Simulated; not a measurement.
# S4MnGa2, PBE: a self-consistent calculation at fixed positions

Program: an electronic-structure code (development build), plane waves with its own PAW datasets. The cell is a known structure type with other elements put in, then strained and with its atoms displaced. It was generated, and needn't be a real material.

## Input

Lengths are in Å, energies in eV and positions fractional. Keys for the starting density, mixing and convergence are left out.

```yaml
crystal:
  lattice:
    - [-0.090821, 5.309233, 0.018654]
    - [5.234593, -0.090821, -0.009938]
    - [2.581306, 2.591525, -5.06426]
  atoms:
    - { symbol: S, position: [0.367327, 0.32268, 0.78891] }
    - { symbol: S, position: [0.658059, 0.126669, 0.225394] }
    - { symbol: S, position: [0.886075, 0.906872, 0.749459] }
    - { symbol: S, position: [0.101121, 0.612399, 0.251841] }
    - { symbol: Mn, position: [0.27528, 0.770828, 0.491782] }
    - { symbol: Ga, position: [0.764012, 0.244454, 0.509877] }
    - { symbol: Ga, position: [0.02901, 0.040159, 0.987293] }
kpoints:
  mp_grid: { grid: [4, 4, 4], shift: [0.0, 0.5, 0.5] }
magnetization:
  spin_polarized: false
scf:
  occupations: { method: fermi_dirac }
  lower_state_search: "off"
hamiltonian:
  pseudopotentials: { kind: paw }
  xc: pbe
basis:
  ecutwfc: 420
```

## Result

- Free energy: -15072.9285 eV per cell, -2153.2755 eV per atom (its zero depends on the PAW datasets)
- Energy extrapolated to zero smearing: -15072.7859 eV per cell
- Valence electrons: 65
- k-points at the start of the run: 32
- Spin: not polarised

Electrons near each atom are the smooth valence density's integral over a sphere (radii in Å: S 1.32, Mn 1.40, Ga 1.40). The spheres may overlap, only waves up to 11 Å⁻¹ are summed, and the values aren't ionic charges.

| Atom | Electrons |
|---|---|
| S 1 | 5.78 |
| S 2 | 5.56 |
| S 3 | 5.55 |
| S 4 | 5.50 |
| Mn 5 | 14.41 |
| Ga 6 | 12.64 |
| Ga 7 | 13.14 |

Long-wave Fourier components of the smooth valence density, as its integral over the cell times exp(-iG·r), in electrons:

| h k l | d, Å | Re | Im |
|---|---|---|---|
| 0 0 1 | 5.069 | -11.2 | 0.81 |
| 1 0 0 | 4.715 | 11.1 | -2.98 |
| 1 0 1 | 4.688 | 10.6 | -0.16 |
| 0 1 1 | 4.656 | 11.1 | -3.00 |
| 0 1 0 | 4.643 | 13.9 | -2.76 |
| 1 -1 0 | 3.792 | -11.6 | 2.18 |
| 1 1 1 | 3.663 | -11.6 | 1.39 |
| 1 -1 -1 | 3.047 | 28.2 | -12.2 |
| 1 -1 1 | 3.025 | 29.3 | 10.4 |
| 1 1 0 | 2.972 | 26.6 | 2.81 |
| 1 1 2 | 2.966 | 27.4 | -16.2 |
| 1 0 -1 | 2.859 | 8.84 | -0.95 |
| 0 1 2 | 2.843 | 7.74 | 0.10 |
| 1 0 2 | 2.841 | 10.4 | -2.48 |

This state isn't known to be the ground state.
